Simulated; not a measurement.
# Se4Na3K4, r2SCAN: a self-consistent calculation at fixed positions

Program: an electronic-structure code (development build), plane waves with its own PAW datasets. The cell is a crystal's, with a point defect. It was generated, and needn't be a real material.

## Input

Lengths are in Å, energies in eV and positions fractional. Keys for the starting density, mixing and convergence are left out.

```yaml
crystal:
  lattice:
    - [8.132323, 0.005336, 0.034828]
    - [0.003188, 4.821084, -0.027918]
    - [0.037368, -0.050139, 8.685889]
  atoms:
    - { symbol: Se, position: [0.221553, 0.298776, 0.395626] }
    - { symbol: Se, position: [0.273323, 0.781806, 0.88068] }
    - { symbol: Se, position: [0.707299, 0.223862, 0.114753] }
    - { symbol: Se, position: [0.740022, 0.773746, 0.618428] }
    - { symbol: Na, position: [0.375711, 0.209246, 0.098199] }
    - { symbol: Na, position: [0.143585, 0.703069, 0.58124] }
    - { symbol: Na, position: [0.884022, 0.266562, 0.444093] }
    - { symbol: K, position: [0.488841, 0.264709, 0.712354] }
    - { symbol: K, position: [0.039639, 0.824831, 0.196565] }
    - { symbol: K, position: [0.984338, 0.212431, 0.828874] }
    - { symbol: K, position: [0.471786, 0.740293, 0.312467] }
kpoints:
  mp_grid: { grid: [3, 4, 2], shift: [0.0, 0.0, 0.0] }
magnetization:
  spin_polarized: false
scf:
  occupations: { method: cold, width: 0.0518 }
  lower_state_search: "off"
hamiltonian:
  pseudopotentials: { kind: paw }
  xc: r2scan
basis:
  ecutwfc: 500
```

## Result

- Free energy: -32559.9496 eV per cell, -2959.9954 eV per atom (its zero depends on the PAW datasets)
- Energy extrapolated to zero smearing: -32559.9504 eV per cell
- Valence electrons: 127
- k-points at the start of the run: 14
- Spin: not polarised

Electrons near each atom are the smooth valence density's integral over a sphere (radii in Å: Se 1.40, Na 1.40, K 1.40). The spheres may overlap, only waves up to 11 Å⁻¹ are summed, and the values aren't ionic charges.

| Atom | Electrons |
|---|---|
| Se 1 | 15.12 |
| Se 2 | 15.01 |
| Se 3 | 14.89 |
| Se 4 | 14.93 |
| Na 5 | 8.31 |
| Na 6 | 8.34 |
| Na 7 | 8.28 |
| K 8 | 7.84 |
| K 9 | 7.83 |
| K 10 | 7.83 |
| K 11 | 7.84 |

Long-wave Fourier components of the smooth valence density, as its integral over the cell times exp(-iG·r), in electrons:

| h k l | d, Å | Re | Im |
|---|---|---|---|
| 0 0 1 | 8.685 | -7.58 | -2.38 |
| 1 0 0 | 8.132 | 0.80 | -10.2 |
| 1 0 1 | 5.962 | -11.0 | -1.32 |
| 1 0 -1 | 5.911 | -9.20 | -4.92 |
| 0 1 0 | 4.821 | 5.44 | -7.85 |
| 0 0 2 | 4.343 | 0.26 | -5.73 |
| 0 1 -1 | 4.236 | 32.5 | -7.60 |
| 0 1 1 | 4.194 | -9.76 | -6.33 |
| 1 1 0 | 4.149 | 8.19 | 6.67 |
| 1 -1 0 | 4.144 | -7.75 | 2.79 |
| 2 0 0 | 4.066 | -25.7 | -0.29 |
| 1 0 2 | 3.844 | 42.0 | 8.47 |
| 1 0 -2 | 3.817 | -28.9 | -9.33 |
| 1 -1 1 | 3.761 | -20.2 | -16.6 |

This state isn't known to be the ground state.
